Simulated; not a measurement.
# Na2O2Pt, LDA: a self-consistent calculation at fixed positions

Program: an electronic-structure code (development build), plane waves with its own PAW datasets. The cell is a slab in vacuum. It was generated, and needn't be a real material.

## Input

Lengths are in Å, energies in eV and positions fractional. Keys for the starting density, mixing and convergence are left out.

```yaml
crystal:
  lattice:
    - [5.453715, 0.0, 0.0]
    - [1.859401, -4.103636, 0.0]
    - [0.0, 0.0, 20.6827923]
  atoms:
    - { symbol: Na, position: [0.48108, 0.264298, 0.5508699] }
    - { symbol: Na, position: [0.632593, 0.666051, 0.45948135] }
    - { symbol: O, position: [0.459028, 0.813679, 0.543618] }
    - { symbol: O, position: [0.723016, 0.120684, 0.4491301] }
    - { symbol: Pt, position: [0.079338, 0.93418, 0.50547974] }
kpoints:
  mp_grid: { grid: [4, 5, 1], shift: [0.0, 0.0, 0.0] }
magnetization:
  spin_polarized: false
scf:
  occupations: { method: fermi_dirac }
hamiltonian:
  pseudopotentials: { kind: paw }
  xc: lda
basis:
  ecutwfc: 420
efield:
  axis: 3
  dipole_correction: true
  amplitude: 0.241
```

## Result

- Free energy: -16285.0952 eV per cell, -3257.0190 eV per atom (its zero depends on the PAW datasets)
- Energy extrapolated to zero smearing: -16284.9681 eV per cell
- Valence electrons: 48
- k-points at the start of the run: 11
- Spin: not polarised

Electrons near each atom are the smooth valence density's integral over a sphere (radii in Å: Na 1.40, O 0.95, Pt 1.40). The spheres may overlap, only waves up to 11 Å⁻¹ are summed, and the values aren't ionic charges.

| Atom | Electrons |
|---|---|
| Na 1 | 8.44 |
| Na 2 | 8.65 |
| O 3 | 5.51 |
| O 4 | 5.42 |
| Pt 5 | 16.72 |

Long-wave Fourier components of the smooth valence density, as its integral over the cell times exp(-iG·r), in electrons:

| h k l | d, Å | Re | Im |
|---|---|---|---|
| 0 0 1 | 20.683 | -46.3 | 0.86 |
| 0 0 2 | 10.341 | 41.4 | -1.62 |
| 0 0 3 | 6.894 | -34.1 | 2.20 |
| 0 0 4 | 5.171 | 25.4 | -2.53 |
| 1 0 0 | 4.968 | -6.17 | 1.80 |
| 1 0 1 | 4.830 | 9.44 | -3.25 |
| 1 0 -1 | 4.830 | 1.41 | 0.32 |
| 1 0 2 | 4.478 | -10.8 | 3.80 |
| 1 0 -2 | 4.478 | 4.26 | -2.77 |
| 0 0 5 | 4.137 | -16.3 | 2.60 |
| 0 1 0 | 4.104 | 13.8 | 5.69 |
| 1 1 0 | 4.103 | 13.1 | -1.65 |
| 1 0 3 | 4.030 | 10.3 | -3.37 |
| 1 0 -3 | 4.030 | -10.1 | 5.16 |

This state isn't known to be the ground state.
